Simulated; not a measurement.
# Sn4Cr2, a composed functional: a self-consistent calculation at fixed positions

Program: an electronic-structure code (development build), plane waves with its own PAW datasets. The cell is a known structure type with other elements put in, at an estimated volume. It was generated, and needn't be a real material.

## Input

Lengths are in Å, energies in eV and positions fractional. Keys for the starting density, mixing and convergence are left out.

```yaml
crystal:
  lattice:
    - [0.0, 0.0, 5.38282711]
    - [3.30507599, -3.30507599, 2.69141406]
    - [3.30507599, 3.30507599, -2.69141406]
  atoms:
    - { symbol: Sn, position: [0.66112, 0.5, 0.82224] }
    - { symbol: Sn, position: [0.16112, 0.17776, 0.5] }
    - { symbol: Sn, position: [0.33888, 0.5, 0.17776] }
    - { symbol: Sn, position: [0.83888, 0.82224, 0.5] }
    - { symbol: Cr, position: [0.25, 0.0, 0.0] }
    - { symbol: Cr, position: [0.75, 0.0, 0.0] }
kpoints:
  mp_grid: { grid: [4, 4, 4], shift: [0.0, 0.0, 0.0] }
magnetization:
  spin_polarized: false
scf:
  occupations: { method: fermi_dirac }
  lower_state_search: "off"
hamiltonian:
  pseudopotentials: { kind: paw }
  xc: { exchange: { pbe: 0.49, slater: 0.51 }, correlation: lda }
basis:
  ecutwfc: 420
```

## Result

- Free energy: -30636.1134 eV per cell, -5106.0189 eV per atom (its zero depends on the PAW datasets)
- Energy extrapolated to zero smearing: -30636.0224 eV per cell
- Valence electrons: 84
- k-points at the start of the run: 13
- Spin: not polarised

Electrons near each atom are the smooth valence density's integral over a sphere (radii in Å: Sn 1.40, Cr 1.40). The spheres may overlap, only waves up to 11 Å⁻¹ are summed, and the values aren't ionic charges.

| Atom | Electrons |
|---|---|
| Sn 1 | 12.36 |
| Sn 2 | 12.36 |
| Sn 3 | 12.36 |
| Sn 4 | 12.36 |
| Cr 5 | 13.42 |
| Cr 6 | 13.42 |

Long-wave Fourier components of the smooth valence density, as the integral over the cell of the density times exp(-iG·r), in electrons:

| h k l | d, Å | Re | Im |
|---|---|---|---|
| 0 1 0 | 4.674 | 11.2 | 0.00 |
| 0 0 1 | 4.674 | 11.2 | 0.00 |
| 0 1 1 | 3.305 | 4.59 | 0.00 |
| 0 1 -1 | 3.305 | 4.59 | 0.00 |
| 2 1 -1 | 2.691 | 12.2 | 0.00 |
| 1 0 1 | 2.591 | -21.7 | 0.00 |
| 1 1 1 | 2.591 | 21.7 | 0.00 |
| 1 2 0 | 2.591 | -21.7 | 0.00 |
| 1 -1 0 | 2.591 | 21.7 | 0.00 |
| 1 -1 -1 | 2.591 | -21.7 | 0.00 |
| 1 0 -2 | 2.591 | 21.7 | 0.00 |
| 1 1 -2 | 2.591 | -21.7 | 0.00 |
| 1 2 -1 | 2.591 | 21.7 | 0.00 |
| 0 2 0 | 2.337 | 20.2 | 0.00 |

This state isn't known to be the ground state. Spin polarisation was switched off, and a magnetic state may lie much lower.
